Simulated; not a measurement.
# I2Nd2S2, LDA with spin-orbit coupling: a self-consistent calculation at fixed positions

Program: an electronic-structure code (development build), plane waves with its own PAW datasets. The cell is a known structure type with other elements put in, at an estimated volume. It was generated, and needn't be a real material.

## Input

Lengths are in Å, energies in eV and positions fractional. Keys for the starting density, mixing and convergence are left out.

```yaml
crystal:
  lattice:
    - [4.251564, 0.0, 0.0]
    - [0.0, 4.251564, 0.0]
    - [0.0, 0.0, 9.75602]
  atoms:
    - { symbol: I, position: [0.25, 0.25, 0.649] }
    - { symbol: I, position: [0.75, 0.75, 0.351] }
    - { symbol: Nd, position: [0.25, 0.25, 0.206], spin: 3, spin_axis: [1.0, 0.0, 0.0] }
    - { symbol: Nd, position: [0.75, 0.75, 0.794], spin: 3, spin_axis: [1.0, 0.0, 0.0] }
    - { symbol: S, position: [0.75, 0.25, 0.0] }
    - { symbol: S, position: [0.25, 0.75, 0.0] }
kpoints:
  mp_grid: { grid: [4, 4, 2], shift: [0.0, 0.0, 0.0] }
magnetization:
  noncollinear: true
  spin_orbit: true
scf:
  occupations: { method: fermi_dirac }
hamiltonian:
  pseudopotentials: { kind: paw_fr }
  xc: lda
basis:
  ecutwfc: 420
```

## Result

- Free energy: -30767.4121 eV per cell, -5127.9020 eV per atom (its zero depends on the PAW datasets)
- Energy extrapolated to zero smearing: -30767.0620 eV per cell
- Valence electrons: 74
- k-points at the start of the run: 18
- Spin: spinor wavefunctions
- Total spin moment of the cell: about (6.7, 0.0, 0.0) μB

Electrons near each atom are the smooth valence density's integral over a sphere (radii in Å: I 1.40, Nd 1.40, S 1.32). The spheres may overlap, only waves up to 11 Å⁻¹ are summed, and the values aren't ionic charges. The spin moments are the program's own, under a smooth weight round each atom that overlaps its neighbours', so an atom can show some of a neighbour's spin and they needn't add up to the total.

| Atom | Electrons | Spin moment (x, y, z), μB |
|---|---|---|
| I 1 | 15.14 | -0.01, 0.00, 0.00 |
| I 2 | 15.14 | -0.01, 0.00, 0.00 |
| Nd 3 | 11.53 | 3.09, 0.00, 0.00 |
| Nd 4 | 11.53 | 3.09, 0.00, 0.00 |
| S 5 | 5.23 | -0.06, 0.00, 0.00 |
| S 6 | 5.23 | -0.06, 0.00, 0.00 |

Long-wave Fourier components of the smooth valence density, as its integral over the cell times exp(-iG·r), in electrons:

| h k l | d, Å | Re | Im |
|---|---|---|---|
| 0 0 1 | 9.756 | -0.78 | 0.00 |
| 0 0 2 | 4.878 | -16.2 | 0.00 |
| 0 1 1 | 3.897 | 3.21 | 0.00 |
| 0 1 -1 | 3.897 | -3.21 | 0.00 |
| 1 0 1 | 3.897 | 3.22 | 0.00 |
| 1 0 -1 | 3.897 | -3.22 | 0.00 |
| 0 0 3 | 3.252 | 15.6 | 0.00 |
| 0 1 2 | 3.205 | -28.0 | 0.00 |
| 0 1 -2 | 3.205 | 28.0 | 0.00 |
| 1 0 2 | 3.205 | -28.0 | 0.00 |
| 1 0 -2 | 3.205 | 28.0 | 0.00 |
| 1 1 0 | 3.006 | -28.2 | 0.00 |
| 1 -1 0 | 3.006 | 28.2 | 0.00 |
| 1 1 1 | 2.873 | 12.9 | 0.00 |

This state isn't known to be the ground state. An open f shell has many self-consistent states, and a run often ends in a higher one.
